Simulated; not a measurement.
# Mg2C2O6, a composed functional: a self-consistent calculation at fixed positions

Program: an electronic-structure code (development build), plane waves with its own PAW datasets. The cell matches entry 9000096 of the Crystallography Open Database, at 0.971 times its volume per atom.

## Input

Lengths are in Å, energies in eV and positions fractional. Keys for the starting density, mixing and convergence are left out.

```yaml
crystal:
  lattice:
    - [2.29374012, 1.3242896, 4.95615206]
    - [-2.29374012, 1.3242896, 4.95615206]
    - [0.0, -2.64857919, 4.95615206]
  atoms:
    - { symbol: Mg, position: [0.0, 0.0, 0.0] }
    - { symbol: Mg, position: [0.5, 0.5, 0.5] }
    - { symbol: C, position: [0.25, 0.25, 0.25] }
    - { symbol: C, position: [0.75, 0.75, 0.75] }
    - { symbol: O, position: [0.5276, 0.9724, 0.25] }
    - { symbol: O, position: [0.25, 0.5276, 0.9724] }
    - { symbol: O, position: [0.9724, 0.25, 0.5276] }
    - { symbol: O, position: [0.4724, 0.0276, 0.75] }
    - { symbol: O, position: [0.75, 0.4724, 0.0276] }
    - { symbol: O, position: [0.0276, 0.75, 0.4724] }
kpoints:
  mp_grid: { grid: [5, 5, 5], shift: [0.0, 0.0, 0.0] }
magnetization:
  spin_polarized: false
scf:
  occupations: { method: gaussian, width: 0.2987 }
  lower_state_search: "off"
hamiltonian:
  pseudopotentials: { kind: paw }
  xc: { exchange: { slater: 0.63, rpbe: 0.37 }, correlation: lyp }
basis:
  ecutwfc: 420
```

## Result

- Free energy: -7637.6859 eV per cell, -763.7686 eV per atom (its zero depends on the PAW datasets)
- Energy extrapolated to zero smearing: -7637.6859 eV per cell
- Valence electrons: 64
- k-points at the start of the run: 19
- Spin: not polarised

Electrons near each atom are the smooth valence density's integral over a sphere (radii in Å: Mg 1.40, C 1.06, O 0.95). The spheres may overlap, only waves up to 11 Å⁻¹ are summed, and the values aren't ionic charges.

| Atom | Electrons |
|---|---|
| Mg 1 | 9.62 |
| Mg 2 | 9.62 |
| C 3 | 6.11 |
| C 4 | 6.11 |
| O 5 | 6.02 |
| O 6 | 6.02 |
| O 7 | 6.02 |
| O 8 | 6.02 |
| O 9 | 6.02 |
| O 10 | 6.02 |

Long-wave Fourier components of the smooth valence density, as its integral over the cell times exp(-iG·r), in electrons:

| h k l | d, Å | Re | Im |
|---|---|---|---|
| 1 1 0 | 3.504 | 4.13 | 0.00 |
| 0 1 1 | 3.504 | 4.13 | 0.00 |
| 1 0 1 | 3.504 | 4.13 | 0.00 |
| 1 2 1 | 2.714 | 22.5 | 0.00 |
| 2 1 1 | 2.714 | 22.5 | 0.00 |
| 1 1 2 | 2.714 | 22.5 | 0.00 |
| 2 2 2 | 2.478 | -13.5 | 0.00 |
| 0 1 -1 | 2.294 | 6.00 | 0.00 |
| 1 0 -1 | 2.294 | 6.00 | 0.00 |
| 1 -1 0 | 2.294 | 6.00 | 0.00 |
| 1 2 0 | 2.082 | -14.8 | 0.00 |
| 2 1 0 | 2.082 | 14.8 | 0.00 |
| 0 2 1 | 2.082 | 14.8 | 0.00 |
| 2 0 1 | 2.082 | -14.8 | 0.00 |

This state isn't known to be the ground state.
